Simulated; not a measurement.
# Bi2Cd2I2Se4, r2SCAN: a self-consistent calculation at fixed positions

Program: an electronic-structure code (development build), plane waves with its own PAW datasets. The cell is strained, with displaced atoms. It was generated, and needn't be a real material.

## Input

Lengths are in Å, energies in eV and positions fractional. Keys for the starting density, mixing and convergence are left out.

```yaml
crystal:
  lattice:
    - [-0.01657, 4.241657, 0.002023]
    - [7.070418, -2.147824, 0.00772]
    - [0.148853, -0.005537, -10.114035]
  atoms:
    - { symbol: Bi, position: [0.334018, 0.502329, 0.295024] }
    - { symbol: Bi, position: [0.678663, 0.450297, 0.67172] }
    - { symbol: Cd, position: [0.956744, 0.989746, 0.500284] }
    - { symbol: Cd, position: [0.026979, 0.033942, 0.011134] }
    - { symbol: I, position: [0.356968, 0.729781, 0.919548] }
    - { symbol: I, position: [0.625947, 0.297158, 0.06028] }
    - { symbol: Se, position: [0.986462, 0.852077, 0.308659] }
    - { symbol: Se, position: [0.019667, 0.156716, 0.758719] }
    - { symbol: Se, position: [0.36762, 0.754876, 0.541655] }
    - { symbol: Se, position: [0.702979, 0.269721, 0.44167] }
kpoints:
  mp_grid: { grid: [5, 3, 2], shift: [0.0, 0.5, 0.5] }
magnetization:
  spin_polarized: false
scf:
  occupations: { method: methfessel_paxton, width: 0.025 }
  lower_state_search: "off"
hamiltonian:
  pseudopotentials: { kind: paw }
  xc: r2scan
basis:
  ecutwfc: 500
```

## Result

- Free energy: -78329.3105 eV per cell, -7832.9311 eV per atom (its zero depends on the PAW datasets)
- Energy extrapolated to zero smearing: -78329.3105 eV per cell
- Valence electrons: 168
- k-points at the start of the run: 15
- Spin: not polarised

Electrons near each atom are the smooth valence density's integral over a sphere (radii in Å: Bi 1.40, Cd 1.40, I 1.40, Se 1.40). The spheres may overlap, only waves up to 11 Å⁻¹ are summed, and the values aren't ionic charges.

| Atom | Electrons |
|---|---|
| Bi 1 | 12.51 |
| Bi 2 | 12.57 |
| Cd 3 | 18.95 |
| Cd 4 | 18.56 |
| I 5 | 15.08 |
| I 6 | 15.13 |
| Se 7 | 15.14 |
| Se 8 | 14.92 |
| Se 9 | 14.96 |
| Se 10 | 15.02 |

Long-wave Fourier components of the smooth valence density, as its integral over the cell times exp(-iG·r), in electrons:

| h k l | d, Å | Re | Im |
|---|---|---|---|
| 0 0 1 | 10.114 | -15.4 | -1.02 |
| 0 1 0 | 7.061 | 20.2 | -6.09 |
| 0 1 1 | 5.827 | 6.40 | -7.20 |
| 0 1 -1 | 5.754 | -3.47 | -10.3 |
| 0 0 2 | 5.057 | 33.4 | 9.53 |
| 0 1 2 | 4.138 | 14.9 | 8.20 |
| 0 1 -2 | 4.085 | 40.5 | -4.30 |
| 1 -1 0 | 4.071 | 18.2 | 3.98 |
| 1 0 0 | 4.054 | 17.6 | 3.30 |
| 1 -1 -1 | 3.783 | 16.4 | 2.52 |
| 1 -1 1 | 3.770 | -10.8 | -6.20 |
| 1 0 1 | 3.767 | -2.02 | -12.1 |
| 1 0 -1 | 3.759 | -4.28 | -10.8 |
| 0 2 0 | 3.531 | -7.82 | 8.49 |

This state isn't known to be the ground state.
